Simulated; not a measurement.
# Ba2BiCuO6, HSE06: a self-consistent calculation at fixed positions

Program: an electronic-structure code (development build), plane waves with its own PAW datasets. The cell is a known structure type with other elements put in, then strained and with its atoms displaced. It was generated, and needn't be a real material.

## Input

Lengths are in Å, energies in eV and positions fractional. Keys for the starting density, mixing and convergence are left out.

```yaml
crystal:
  lattice:
    - [3.037122, 1.674391, 4.866872]
    - [-2.982672, 1.564063, 4.872556]
    - [-0.068322, -3.449808, 4.94472]
  atoms:
    - { symbol: Ba, position: [0.248672, 0.264957, 0.226289] }
    - { symbol: Ba, position: [0.79375, 0.733453, 0.745727] }
    - { symbol: Bi, position: [0.012247, 0.975425, 0.997747] }
    - { symbol: Cu, position: [0.480977, 0.548531, 0.484695] }
    - { symbol: O, position: [0.783819, 0.698038, 0.291149] }
    - { symbol: O, position: [0.271567, 0.760294, 0.716713] }
    - { symbol: O, position: [0.673351, 0.280869, 0.774513] }
    - { symbol: O, position: [0.240934, 0.311687, 0.73954] }
    - { symbol: O, position: [0.7547, 0.263746, 0.295075] }
    - { symbol: O, position: [0.289704, 0.747367, 0.258869] }
kpoints:
  mp_grid: { grid: [2, 2, 2], shift: [0, 0, 0] }
magnetization:
  spin_polarized: false
scf:
  occupations: { method: fermi_dirac }
hamiltonian:
  pseudopotentials: { kind: paw }
  xc: hse06
basis:
  ecutwfc: 420
```

## Result

The hybrid ran on the mesh above. Its free energy and density were then corrected to a 4×4×4 mesh, by adding the change that a PBE run showed between the two meshes.

- Free energy: -34333.8220 eV per cell, -3433.3822 eV per atom (its zero depends on the PAW datasets)
- Valence electrons: 90
- k-points at the start of the run: 8
- Spin: not polarised

Electrons near each atom are the smooth valence density's integral over a sphere (radii in Å: Ba 1.40, Bi 1.40, Cu 1.40, O 0.95). The spheres may overlap, only waves up to 11 Å⁻¹ are summed, and the values aren't ionic charges.

| Atom | Electrons |
|---|---|
| Ba 1 | 7.37 |
| Ba 2 | 7.35 |
| Bi 3 | 12.74 |
| Cu 4 | 19.59 |
| O 5 | 5.66 |
| O 6 | 5.66 |
| O 7 | 5.55 |
| O 8 | 5.57 |
| O 9 | 5.52 |
| O 10 | 5.68 |

Long-wave Fourier components of the smooth valence density, as its integral over the cell times exp(-iG·r), in electrons:

| h k l | d, Å | Re | Im |
|---|---|---|---|
| 1 0 0 | 4.926 | -6.69 | -3.59 |
| 1 1 1 | 4.893 | -12.0 | 3.27 |
| 0 0 1 | 4.832 | -8.66 | -1.16 |
| 0 1 0 | 4.789 | -11.3 | 6.80 |
| 0 1 1 | 4.308 | 25.2 | -4.86 |
| 1 0 1 | 4.210 | 25.3 | 0.20 |
| 1 1 0 | 4.113 | 25.4 | -1.06 |
| 1 1 2 | 3.014 | 20.7 | 2.12 |
| 1 -1 0 | 3.008 | 18.2 | 1.24 |
| 1 0 -1 | 2.992 | 19.0 | 0.17 |
| 2 1 1 | 2.987 | 20.9 | -0.77 |
| 1 2 1 | 2.958 | 19.5 | -1.06 |
| 0 1 -1 | 2.899 | 18.8 | -6.02 |
| 1 -1 -1 | 2.596 | -5.79 | -6.70 |

This state isn't known to be the ground state.
